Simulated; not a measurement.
# Sn2Ti2Pt2, a composed functional +U: a self-consistent calculation at fixed positions

Program: an electronic-structure code (development build), plane waves with its own PAW datasets. The cell is strained, with displaced atoms. It was generated, and needn't be a real material.

## Input

Lengths are in Å, energies in eV and positions fractional. Keys for the starting density, mixing and convergence are left out.

```yaml
crystal:
  lattice:
    - [-3.026173, -0.018291, 3.086446]
    - [3.114191, -0.065045, 3.174465]
    - [-0.046754, 6.020506, -0.083336]
  atoms:
    - { symbol: Sn, position: [0.012279, 0.017546, 0.510173] }
    - { symbol: Sn, position: [0.494452, 0.529579, 0.026859] }
    - { symbol: Ti, position: [0.016649, 0.960373, 0.005465], spin: 1.0 }
    - { symbol: Ti, position: [0.531576, 0.507817, 0.500487], spin: -1.0 }
    - { symbol: Pt, position: [0.031076, 0.516291, 0.241899] }
    - { symbol: Pt, position: [0.514641, 0.9835, 0.773381] }
kpoints:
  mp_grid: { grid: [4, 4, 3], shift: [0.0, 0.0, 0.0] }
magnetization:
  spin_polarized: true
scf:
  occupations: { method: fermi_dirac, width: 0.0286 }
hamiltonian:
  pseudopotentials: { kind: paw }
  xc: { exchange: { pbe: 0.25, b88: 0.75 }, correlation: pbe }
  hubbard:
    sites: [{ species: Ti, l: d, u: 5.55, j: 0.68 }]
    projectors: all-electron-ortho-atomic
basis:
  ecutwfc: 420
```

## Result

- Free energy: -42188.1835 eV per cell, -7031.3639 eV per atom (its zero depends on the PAW datasets)
- Energy extrapolated to zero smearing: -42188.1797 eV per cell
- Valence electrons: 88
- k-points at the start of the run: 26
- Spin: collinear
- Total spin moment of the cell: about -0.2 μB

Electrons near each atom are the smooth valence density's integral over a sphere (radii in Å: Sn 1.40, Ti 1.40, Pt 1.40). The spheres may overlap, only waves up to 11 Å⁻¹ are summed, and the values aren't ionic charges. The spin moments are the program's own, from other spheres that don't overlap.

| Atom | Electrons | Spin moment, μB |
|---|---|---|
| Sn 1 | 12.49 | 0.00 |
| Sn 2 | 12.72 | -0.01 |
| Ti 3 | 11.02 | 1.19 |
| Ti 4 | 10.83 | -1.38 |
| Pt 5 | 17.48 | -0.07 |
| Pt 6 | 17.35 | 0.03 |

Long-wave Fourier components of the smooth valence density, as the integral over the cell of the density times exp(-iG·r), in electrons:

| h k l | d, Å | Re | Im |
|---|---|---|---|
| 0 0 1 | 6.018 | 2.98 | -1.72 |
| 0 1 0 | 4.445 | -0.15 | 6.45 |
| 1 0 0 | 4.322 | -0.09 | -1.77 |
| 0 1 -1 | 3.627 | -1.41 | -22.3 |
| 0 1 1 | 3.526 | -0.54 | 31.0 |
| 1 0 -1 | 3.524 | 0.16 | 20.4 |
| 1 0 1 | 3.497 | -6.97 | -24.4 |
| 1 1 0 | 3.129 | 9.24 | -0.41 |
| 1 -1 0 | 3.069 | 8.68 | 1.60 |
| 0 0 2 | 3.009 | 9.08 | -2.18 |
| 1 1 -1 | 2.807 | -5.01 | 4.48 |
| 1 -1 1 | 2.751 | -3.41 | -0.35 |
| 1 1 1 | 2.746 | 1.15 | 1.68 |
| 1 -1 -1 | 2.718 | -1.70 | 1.08 |

This state isn't known to be the ground state.
